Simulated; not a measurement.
# Ba2CuBrO2, r2SCANh: a self-consistent calculation at fixed positions

Program: an electronic-structure code (development build), plane waves with its own PAW datasets. The cell is strained, with displaced atoms. It was generated, and needn't be a real material.

## Input

Lengths are in Å, energies in eV and positions fractional. Keys for the starting density, mixing and convergence are left out.

```yaml
crystal:
  lattice:
    - [4.296563, -0.03761, -0.064383]
    - [-2.180852, 3.807349, 0.002514]
    - [-2.306608, 1.203159, 9.99515]
  atoms:
    - { symbol: Ba, position: [0.74617, 0.247404, 0.239744] }
    - { symbol: Ba, position: [0.248071, 0.746446, 0.756701] }
    - { symbol: Cu, position: [0.501532, 0.499874, 0.502239], spin: 1.0 }
    - { symbol: Br, position: [0.014732, 0.007126, 0.001182] }
    - { symbol: O, position: [0.431251, 0.5638, 0.316937] }
    - { symbol: O, position: [0.568656, 0.445078, 0.682374] }
kpoints:
  mp_grid: { grid: [3, 3, 1], shift: [0, 0, 0] }
magnetization:
  spin_polarized: true
scf:
  occupations: { method: fermi_dirac, width: 0.0694 }
hamiltonian:
  pseudopotentials: { kind: paw }
  xc: r2scanh
basis:
  ecutwfc: 500
```

## Result

The hybrid ran on the mesh above. Its free energy and density were then corrected to a 5×5×2 mesh, by adding the change that an r2SCAN run showed between the two meshes.

- Free energy: -22497.1965 eV per cell, -3749.5327 eV per atom (its zero depends on the PAW datasets)
- Valence electrons: 58
- k-points at the start of the run: 5
- Spin: collinear, with every site's spin moment under 0.01 μB

Electrons near each atom are the smooth valence density's integral over a sphere (radii in Å: Ba 1.40, Cu 1.40, Br 1.40, O 0.95). The spheres may overlap, only waves up to 11 Å⁻¹ are summed, and the values aren't ionic charges.

| Atom | Electrons |
|---|---|
| Ba 1 | 7.37 |
| Ba 2 | 7.37 |
| Cu 3 | 19.10 |
| Br 4 | 6.14 |
| O 5 | 5.67 |
| O 6 | 5.70 |

Long-wave Fourier components of the smooth valence density, as its integral over the cell times exp(-iG·r), in electrons:

| h k l | d, Å | Re | Im |
|---|---|---|---|
| 0 0 1 | 9.969 | -15.9 | 0.20 |
| 0 0 2 | 4.984 | 1.98 | -0.87 |
| 0 1 0 | 3.765 | -21.5 | 0.08 |
| 1 -1 -1 | 3.744 | -22.0 | -0.47 |
| 1 0 0 | 3.665 | -21.2 | -0.22 |
| 0 1 1 | 3.658 | 17.6 | -0.89 |
| 1 -1 0 | 3.635 | 17.4 | -0.14 |
| 1 0 -1 | 3.628 | 18.0 | -0.34 |
| 0 1 -1 | 3.401 | 27.8 | 0.14 |
| 1 -1 -2 | 3.388 | 28.0 | -0.03 |
| 0 0 3 | 3.323 | -3.71 | 0.58 |
| 1 0 1 | 3.278 | 26.3 | -0.47 |
| 1 0 -2 | 3.200 | -9.65 | -0.54 |
| 0 1 2 | 3.177 | -9.17 | 0.10 |

This state isn't known to be the ground state.
